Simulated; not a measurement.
# CeTl3, r2SCAN: a self-consistent calculation at fixed positions

Program: an electronic-structure code (development build), plane waves with its own PAW datasets. The cell is a known structure type with other elements put in, at an estimated volume. It was generated, and needn't be a real material.

## Input

Lengths are in Å, energies in eV and positions fractional. Keys for the starting density, mixing and convergence are left out.

```yaml
crystal:
  lattice:
    - [4.799815, 0.0, 0.0]
    - [0.0, 4.799815, 0.0]
    - [0.0, 0.0, 4.799815]
  atoms:
    - { symbol: Ce, position: [0.0, 0.0, 0.0] }
    - { symbol: Tl, position: [0.0, 0.5, 0.5] }
    - { symbol: Tl, position: [0.5, 0.0, 0.5] }
    - { symbol: Tl, position: [0.5, 0.5, 0.0] }
kpoints:
  mp_grid: { grid: [4, 4, 4], shift: [0.0, 0.0, 0.0] }
magnetization:
  spin_polarized: false
scf:
  occupations: { method: tetrahedron }
  lower_state_search: standard
hamiltonian:
  pseudopotentials: { kind: paw }
  xc: r2scan
basis:
  ecutwfc: 500
```

## Result

- Free energy: -40966.7070 eV per cell, -10241.6768 eV per atom (its zero depends on the PAW datasets)
- Valence electrons: 51
- k-points at the start of the run: 10
- Spin: not polarised

Electrons near each atom are the smooth valence density's integral over a sphere (radii in Å: Ce 1.40, Tl 1.40). The spheres may overlap, only waves up to 11 Å⁻¹ are summed, and the values aren't ionic charges.

| Atom | Electrons |
|---|---|
| Ce 1 | 9.26 |
| Tl 2 | 11.34 |
| Tl 3 | 11.34 |
| Tl 4 | 11.34 |

Long-wave Fourier components of the smooth valence density, as its integral over the cell times exp(-iG·r), in electrons:

| h k l | d, Å | Re | Im |
|---|---|---|---|
| 0 0 1 | 4.800 | -2.01 | 0.00 |
| 0 1 0 | 4.800 | -2.01 | 0.00 |
| 1 0 0 | 4.800 | -2.01 | 0.00 |
| 0 1 1 | 3.394 | -2.48 | 0.00 |
| 0 1 -1 | 3.394 | -2.48 | 0.00 |
| 1 0 1 | 3.394 | -2.48 | 0.00 |
| 1 0 -1 | 3.394 | -2.48 | 0.00 |
| 1 1 0 | 3.394 | -2.48 | 0.00 |
| 1 -1 0 | 3.394 | -2.48 | 0.00 |
| 1 1 1 | 2.771 | 22.8 | 0.00 |
| 1 1 -1 | 2.771 | 22.8 | 0.00 |
| 1 -1 1 | 2.771 | 22.8 | 0.00 |
| 1 -1 -1 | 2.771 | 22.8 | 0.00 |
| 0 0 2 | 2.400 | 18.3 | 0.00 |

This state isn't known to be the ground state.
